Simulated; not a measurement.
# Cs2Tm2Zn2Te6, BLYP +U: a self-consistent calculation at fixed positions

Program: an electronic-structure code (development build), plane waves with its own PAW datasets. The cell matches entry 4312037 of the Crystallography Open Database, at 0.988 times its volume per atom.

## Input

Lengths are in Å, energies in eV and positions fractional. Keys for the starting density, mixing and convergence are left out.

```yaml
crystal:
  lattice:
    - [2.16479646, 8.32234788, 0.0]
    - [2.16479646, -8.32234788, 0.0]
    - [0.0, 0.0, -11.46932282]
  atoms:
    - { symbol: Cs, position: [0.74493, 0.25507, 0.75] }
    - { symbol: Cs, position: [0.25507, 0.74493, 0.25] }
    - { symbol: Tm, position: [0.0, 0.0, 0.0], spin: 2.0 }
    - { symbol: Tm, position: [0.0, 0.0, 0.5], spin: -2.0 }
    - { symbol: Zn, position: [0.46039, 0.53961, 0.75] }
    - { symbol: Zn, position: [0.53961, 0.46039, 0.25] }
    - { symbol: Te, position: [0.37837, 0.62163, 0.94548] }
    - { symbol: Te, position: [0.62163, 0.37837, 0.44548] }
    - { symbol: Te, position: [0.62163, 0.37837, 0.05452] }
    - { symbol: Te, position: [0.37837, 0.62163, 0.55452] }
    - { symbol: Te, position: [0.05891, 0.94109, 0.75] }
    - { symbol: Te, position: [0.94109, 0.05891, 0.25] }
kpoints:
  mp_grid: { grid: [4, 4, 2], shift: [0.5, 0.5, 0.5] }
magnetization:
  spin_polarized: true
scf:
  occupations: { method: fermi_dirac, width: 0.061 }
hamiltonian:
  pseudopotentials: { kind: paw }
  xc: blyp
  hubbard:
    projectors: all-electron-ortho-atomic
    sites: [{ species: Tm, l: f, u: 8.08, j: 0.92 }]
basis:
  ecutwfc: 420
```

## Result

- Free energy: -85899.4332 eV per cell, -7158.2861 eV per atom (its zero depends on the PAW datasets)
- Energy extrapolated to zero smearing: -85899.4322 eV per cell
- Valence electrons: 184
- k-points at the start of the run: 16 (the crystal's symmetry wasn't imposed)
- Spin: collinear
- Total spin moment of the cell: about 0.0 μB

Electrons near each atom are the smooth valence density's integral over a sphere (radii in Å: Cs 1.40, Tm 1.40, Zn 1.40, Te 1.40). The spheres may overlap, only waves up to 11 Å⁻¹ are summed, and the values aren't ionic charges. The spin moments are the program's own, from other spheres that don't overlap.

| Atom | Electrons | Spin moment, μB |
|---|---|---|
| Cs 1 | 6.70 | 0.00 |
| Cs 2 | 6.70 | 0.00 |
| Tm 3 | 20.68 | 1.98 |
| Tm 4 | 20.68 | -1.98 |
| Zn 5 | 11.29 | 0.00 |
| Zn 6 | 11.29 | 0.00 |
| Te 7 | 14.27 | 0.00 |
| Te 8 | 14.27 | 0.00 |
| Te 9 | 14.27 | 0.00 |
| Te 10 | 14.27 | 0.00 |
| Te 11 | 14.29 | 0.00 |
| Te 12 | 14.29 | 0.00 |

Long-wave Fourier components of the smooth valence density, as its integral over the cell times exp(-iG·r), in electrons:

| h k l | d, Å | Re | Im |
|---|---|---|---|
| 1 -1 0 | 8.322 | 72.0 | 0.00 |
| 1 -1 1 | 6.736 | -9.59 | 0.00 |
| 1 -1 -1 | 6.736 | 9.59 | 0.00 |
| 0 0 2 | 5.735 | 21.2 | 0.00 |
| 1 -1 2 | 4.722 | 14.1 | 0.00 |
| 1 -1 -2 | 4.722 | 14.1 | 0.00 |
| 0 1 0 | 4.190 | 4.87 | 0.00 |
| 1 0 0 | 4.190 | 4.87 | 0.00 |
| 2 -2 0 | 4.161 | 11.1 | 0.00 |
| 0 1 1 | 3.936 | -14.7 | 0.00 |
| 0 1 -1 | 3.936 | 14.7 | 0.00 |
| 1 0 1 | 3.936 | 14.7 | 0.00 |
| 1 0 -1 | 3.936 | -14.7 | 0.00 |
| 2 -2 1 | 3.912 | 4.52 | 0.00 |

This state isn't known to be the ground state. An open f shell has many self-consistent states, and a run often ends in a higher one.
